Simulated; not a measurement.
# Pd5I2Al, PBE: a self-consistent calculation at fixed positions

Program: an electronic-structure code (development build), plane waves with its own PAW datasets. The cell is a slab in vacuum. It was generated, and needn't be a real material.

## Input

Lengths are in Å, energies in eV and positions fractional. Keys for the starting density, mixing and convergence are left out.

```yaml
crystal:
  lattice:
    - [3.928606, 0.0, 0.0]
    - [1.876861, 9.758302, 0.0]
    - [0.0, 0.0, 20.02818984]
  atoms:
    - { symbol: Pd, position: [0.988907, 0.029345, 0.46541164] }
    - { symbol: I, position: [0.159852, 0.687264, 0.4987503] }
    - { symbol: I, position: [0.828194, 0.369631, 0.42440181] }
    - { symbol: Pd, position: [0.059574, 0.899058, 0.57559819] }
    - { symbol: Pd, position: [0.56476, 0.855926, 0.47907105] }
    - { symbol: Pd, position: [0.882516, 0.240079, 0.5404387] }
    - { symbol: Pd, position: [0.407101, 0.198341, 0.4432801] }
    - { symbol: Al, position: [0.489049, 0.065367, 0.56070746] }
kpoints:
  mp_grid: { grid: [5, 2, 1], shift: [0.0, 0.0, 0.0] }
magnetization:
  spin_polarized: true
scf:
  occupations: { method: gaussian, width: 0.0816 }
hamiltonian:
  pseudopotentials: { kind: paw }
  xc: pbe
efield:
  axis: 3
  dipole_correction: true
basis:
  ecutwfc: 420
```

## Result

- Free energy: -50426.5382 eV per cell, -6303.3173 eV per atom (its zero depends on the PAW datasets)
- Energy extrapolated to zero smearing: -50426.5317 eV per cell
- Valence electrons: 127
- k-points at the start of the run: 6
- Spin: collinear, with every site's spin moment under 0.01 μB

Electrons near each atom are the smooth valence density's integral over a sphere (radii in Å: Pd 1.40, I 1.40, Al 1.40). The spheres may overlap, only waves up to 11 Å⁻¹ are summed, and the values aren't ionic charges.

| Atom | Electrons |
|---|---|
| Pd 1 | 17.48 |
| I 2 | 15.19 |
| I 3 | 15.16 |
| Pd 4 | 17.36 |
| Pd 5 | 17.44 |
| Pd 6 | 17.29 |
| Pd 7 | 17.41 |
| Al 8 | 2.15 |

Long-wave Fourier components of the smooth valence density, as its integral over the cell times exp(-iG·r), in electrons:

| h k l | d, Å | Re | Im |
|---|---|---|---|
| 0 0 1 | 20.028 | -119 | -6.50 |
| 0 0 2 | 10.014 | 97.7 | 12.1 |
| 0 1 0 | 9.758 | 33.2 | -10.8 |
| 0 1 1 | 8.772 | -41.2 | 14.4 |
| 0 1 -1 | 8.772 | -21.8 | 3.48 |
| 0 1 2 | 6.989 | 43.0 | -12.1 |
| 0 1 -2 | 6.989 | 10.5 | 4.52 |
| 0 0 3 | 6.676 | -68.3 | -16.3 |
| 0 1 3 | 5.510 | -37.7 | 3.74 |
| 0 1 -3 | 5.510 | -2.25 | -10.3 |
| 0 0 4 | 5.007 | 37.9 | 18.7 |
| 0 2 0 | 4.879 | -21.4 | 15.3 |
| 0 2 1 | 4.740 | 18.8 | -12.0 |
| 0 2 -1 | 4.740 | 22.7 | -13.7 |

This state isn't known to be the ground state.
